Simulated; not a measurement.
# SCr2Os2, r2SCAN: a self-consistent calculation at fixed positions

Program: an electronic-structure code (development build), plane waves with its own PAW datasets. The cell is a known structure type with other elements put in, at an estimated volume. It was generated, and needn't be a real material.

## Input

Lengths are in Å, energies in eV and positions fractional. Keys for the starting density, mixing and convergence are left out.

```yaml
crystal:
  lattice:
    - [0.0, 3.973702, 0.0]
    - [3.973702, 0.0, 0.0]
    - [1.986851, 1.986851, -4.635231]
  atoms:
    - { symbol: S, position: [0.0, 0.0, 0.0] }
    - { symbol: Cr, position: [0.375, 0.375, 0.25] }
    - { symbol: Cr, position: [0.625, 0.625, 0.75] }
    - { symbol: Os, position: [0.75, 0.25, 0.5] }
    - { symbol: Os, position: [0.25, 0.75, 0.5] }
kpoints:
  mp_grid: { grid: [5, 5, 4], shift: [0.0, 0.0, 0.5] }
magnetization:
  spin_polarized: false
scf:
  occupations: { method: fermi_dirac }
  lower_state_search: "off"
hamiltonian:
  pseudopotentials: { kind: paw }
  xc: r2scan
basis:
  ecutwfc: 500
```

## Result

- Free energy: -30461.4170 eV per cell, -6092.2834 eV per atom (its zero depends on the PAW datasets)
- Energy extrapolated to zero smearing: -30461.3615 eV per cell
- Valence electrons: 66
- k-points at the start of the run: 30
- Spin: not polarised

Electrons near each atom are the smooth valence density's integral over a sphere (radii in Å: S 1.32, Cr 1.40, Os 1.40). The spheres may overlap, only waves up to 11 Å⁻¹ are summed, and the values aren't ionic charges.

| Atom | Electrons |
|---|---|
| S 1 | 5.10 |
| Cr 2 | 14.47 |
| Cr 3 | 14.47 |
| Os 4 | 15.38 |
| Os 5 | 15.38 |

Long-wave Fourier components of the smooth valence density, as its integral over the cell times exp(-iG·r), in electrons:

| h k l | d, Å | Re | Im |
|---|---|---|---|
| 0 0 1 | 4.635 | -20.8 | 0.00 |
| 0 1 0 | 3.652 | -11.5 | 0.00 |
| 0 1 1 | 3.652 | -11.5 | 0.00 |
| 1 0 0 | 3.652 | -11.5 | 0.00 |
| 1 0 1 | 3.652 | -11.5 | 0.00 |
| 1 1 1 | 2.810 | 3.25 | 0.00 |
| 1 -1 0 | 2.810 | 3.24 | 0.00 |
| 0 1 2 | 2.439 | 13.2 | 0.00 |
| 0 1 -1 | 2.439 | 13.2 | 0.00 |
| 1 0 2 | 2.439 | 13.2 | 0.00 |
| 1 0 -1 | 2.439 | 13.2 | 0.00 |
| 1 1 0 | 2.403 | 15.4 | 0.00 |
| 1 1 2 | 2.403 | 15.4 | 0.00 |
| 1 -1 1 | 2.403 | 15.4 | 0.00 |

This state isn't known to be the ground state.
